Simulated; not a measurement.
# Ag3Te3As3, r2SCAN: a self-consistent calculation at fixed positions

Program: an electronic-structure code (development build), plane waves with its own PAW datasets. The cell is a known structure type with other elements put in, at an estimated volume, with no exact symmetry. It was generated, and needn't be a real material.

## Input

Lengths are in Å, energies in eV and positions fractional. Keys for the starting density, mixing and convergence are left out.

```yaml
crystal:
  lattice:
    - [7.5145709, -0.00850902, -0.00044007]
    - [-3.76465437, 6.51708908, -0.00540757]
    - [-0.00026045, -0.00385186, 4.44923551]
  atoms:
    - { symbol: Ag, position: [0.248243, 0.008147, 0.990765] }
    - { symbol: Ag, position: [0.759791, 0.727099, 0.093865] }
    - { symbol: Ag, position: [0.029841, 0.233604, 0.994243] }
    - { symbol: Te, position: [0.600468, 0.982105, 0.45031] }
    - { symbol: Te, position: [0.460009, 0.455931, 0.469334] }
    - { symbol: Te, position: [0.963574, 0.562693, 0.436624] }
    - { symbol: As, position: [0.407755, 0.761788, 0.997396] }
    - { symbol: As, position: [0.666699, 0.28947, 0.979992] }
    - { symbol: As, position: [0.993948, 0.986321, 0.486036] }
kpoints:
  mp_grid: { grid: [3, 3, 4], shift: [0.5, 0.0, 0.5] }
magnetization:
  spin_polarized: false
scf:
  occupations: { method: fermi_dirac }
  lower_state_search: "off"
hamiltonian:
  pseudopotentials: { kind: paw }
  xc: r2scan
basis:
  ecutwfc: 500
```

## Result

- Free energy: -58385.9871 eV per cell, -6487.3319 eV per atom (its zero depends on the PAW datasets)
- Energy extrapolated to zero smearing: -58385.9084 eV per cell
- Valence electrons: 150
- k-points at the start of the run: 18
- Spin: not polarised

Electrons near each atom are the smooth valence density's integral over a sphere (radii in Å: Ag 1.40, Te 1.40, As 1.40). The spheres may overlap, only waves up to 11 Å⁻¹ are summed, and the values aren't ionic charges.

| Atom | Electrons |
|---|---|
| Ag 1 | 17.98 |
| Ag 2 | 18.09 |
| Ag 3 | 17.91 |
| Te 4 | 14.05 |
| Te 5 | 13.98 |
| Te 6 | 13.95 |
| As 7 | 13.94 |
| As 8 | 13.76 |
| As 9 | 13.90 |

Long-wave Fourier components of the smooth valence density, as its integral over the cell times exp(-iG·r), in electrons:

| h k l | d, Å | Re | Im |
|---|---|---|---|
| 1 -1 0 | 6.515 | 10.8 | -2.60 |
| 0 1 0 | 6.513 | 15.1 | 3.66 |
| 1 0 0 | 6.503 | 2.41 | 9.45 |
| 0 0 1 | 4.449 | 21.4 | -17.3 |
| 1 -2 0 | 3.763 | 0.79 | -1.20 |
| 2 -1 0 | 3.757 | 13.1 | -2.89 |
| 1 1 0 | 3.756 | 0.65 | -22.6 |
| 0 1 -1 | 3.677 | -0.81 | -9.14 |
| 1 -1 1 | 3.676 | -5.13 | -8.03 |
| 1 0 -1 | 3.674 | -12.4 | -6.54 |
| 1 -1 -1 | 3.673 | -3.60 | 3.77 |
| 0 1 1 | 3.671 | 21.4 | -2.52 |
| 1 0 1 | 3.670 | 7.88 | -8.98 |
| 2 -2 0 | 3.258 | 9.91 | -1.26 |

This state isn't known to be the ground state.
